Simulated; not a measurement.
# PrCu2, PBEsol: a self-consistent calculation at fixed positions

Program: an electronic-structure code (development build), plane waves with its own PAW datasets. The cell is a known structure type with other elements put in, then strained and with its atoms displaced. It was generated, and needn't be a real material.

## Input

Lengths are in Å, energies in eV and positions fractional. Keys for the starting density, mixing and convergence are left out.

```yaml
crystal:
  lattice:
    - [2.203232, 3.684856, -0.001099]
    - [-2.166715, 3.663772, 0.004568]
    - [-0.004982, 0.00176, 3.803671]
  atoms:
    - { symbol: Pr, position: [0.0, 0.020264, 0.986151] }
    - { symbol: Cu, position: [0.340866, 0.353205, 0.533423] }
    - { symbol: Cu, position: [0.657032, 0.660728, 0.496079] }
kpoints:
  mp_grid: { grid: [5, 5, 5], shift: [0.0, 0.0, 0.5] }
magnetization:
  spin_polarized: false
scf:
  occupations: { method: fermi_dirac }
  lower_state_search: "off"
hamiltonian:
  pseudopotentials: { kind: paw }
  xc: pbesol
basis:
  ecutwfc: 420
```

## Result

- Free energy: -20018.7347 eV per cell, -6672.9116 eV per atom (its zero depends on the PAW datasets)
- Energy extrapolated to zero smearing: -20018.4961 eV per cell
- Valence electrons: 51
- k-points at the start of the run: 63
- Spin: not polarised

Electrons near each atom are the smooth valence density's integral over a sphere (radii in Å: Pr 1.40, Cu 1.40). The spheres may overlap, only waves up to 11 Å⁻¹ are summed, and the values aren't ionic charges.

| Atom | Electrons |
|---|---|
| Pr 1 | 10.39 |
| Cu 2 | 18.60 |
| Cu 3 | 18.59 |

Long-wave Fourier components of the smooth valence density, as its integral over the cell times exp(-iG·r), in electrons:

| h k l | d, Å | Re | Im |
|---|---|---|---|
| 0 0 1 | 3.804 | -24.2 | 3.60 |
| 1 0 0 | 3.772 | -10.1 | -0.12 |
| 0 1 0 | 3.740 | -10.8 | -0.14 |
| 1 1 0 | 3.674 | -4.85 | -0.47 |
| 1 0 -1 | 2.681 | 16.8 | 0.80 |
| 1 0 1 | 2.676 | 22.2 | -1.11 |
| 0 1 1 | 2.670 | 22.6 | -2.65 |
| 0 1 -1 | 2.663 | 17.3 | -0.35 |
| 1 1 1 | 2.644 | 11.8 | -1.12 |
| 1 1 -1 | 2.641 | 17.7 | -0.23 |
| 1 -1 0 | 2.185 | 27.2 | 1.61 |
| 2 1 0 | 2.146 | 26.3 | -1.09 |
| 1 2 0 | 2.128 | 25.8 | -2.60 |
| 0 0 2 | 1.902 | 22.8 | -3.56 |

This state isn't known to be the ground state.
